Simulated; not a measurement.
# B2Co3Er, PBE: a self-consistent calculation at fixed positions

Program: an electronic-structure code (development build), plane waves with its own PAW datasets. The cell is a known structure type with other elements put in, then strained and with its atoms displaced. It was generated, and needn't be a real material.

## Input

Lengths are in Å, energies in eV and positions fractional. Keys for the starting density, mixing and convergence are left out.

```yaml
crystal:
  lattice:
    - [2.601757, 4.423331, -0.080584]
    - [-2.564978, 4.402097, -0.069239]
    - [-0.006261, -0.047736, 2.913825]
  atoms:
    - { symbol: B, position: [0.278658, 0.342798, 0.941756] }
    - { symbol: B, position: [0.672331, 0.644247, 0.966062] }
    - { symbol: Co, position: [0.498889, 0.501122, 0.506571] }
    - { symbol: Co, position: [0.519985, 0.997179, 0.516949] }
    - { symbol: Co, position: [0.047975, 0.483517, 0.527696] }
    - { symbol: Er, position: [0.936314, 0.050014, 0.007651] }
kpoints:
  mp_grid: { grid: [4, 4, 6], shift: [0.0, 0.0, 0.5] }
magnetization:
  spin_polarized: false
scf:
  occupations: { method: fermi_dirac }
  lower_state_search: "off"
hamiltonian:
  pseudopotentials: { kind: paw }
  xc: pbe
basis:
  ecutwfc: 420
```

## Result

- Free energy: -27776.8573 eV per cell, -4629.4762 eV per atom (its zero depends on the PAW datasets)
- Energy extrapolated to zero smearing: -27776.5423 eV per cell
- Valence electrons: 79
- k-points at the start of the run: 48
- Spin: not polarised

Electrons near each atom are the smooth valence density's integral over a sphere (radii in Å: B 1.15, Co 1.39, Er 1.40). The spheres may overlap, only waves up to 11 Å⁻¹ are summed, and the values aren't ionic charges.

| Atom | Electrons |
|---|---|
| B 1 | 3.84 |
| B 2 | 3.01 |
| Co 3 | 17.30 |
| Co 4 | 17.20 |
| Co 5 | 17.74 |
| Er 6 | 20.30 |

Long-wave Fourier components of the smooth valence density, as its integral over the cell times exp(-iG·r), in electrons:

| h k l | d, Å | Re | Im |
|---|---|---|---|
| 1 0 0 | 4.474 | -0.22 | 4.09 |
| 0 1 0 | 4.442 | -0.18 | -6.79 |
| 1 1 0 | 4.411 | 1.00 | 5.52 |
| 0 0 1 | 2.913 | -20.2 | 4.21 |
| 1 -1 0 | 2.583 | 1.23 | 15.3 |
| 2 1 0 | 2.565 | 2.79 | 9.69 |
| 1 2 0 | 2.547 | 2.99 | -2.35 |
| 1 1 -1 | 2.469 | 22.8 | 1.10 |
| 1 0 -1 | 2.464 | 21.8 | 7.30 |
| 0 1 -1 | 2.451 | 21.7 | -0.82 |
| 0 1 1 | 2.421 | 21.8 | -5.09 |
| 1 0 1 | 2.418 | 23.2 | 6.17 |
| 1 1 1 | 2.394 | 21.2 | -6.03 |
| 2 0 0 | 2.237 | 36.0 | -0.67 |

This state isn't known to be the ground state.
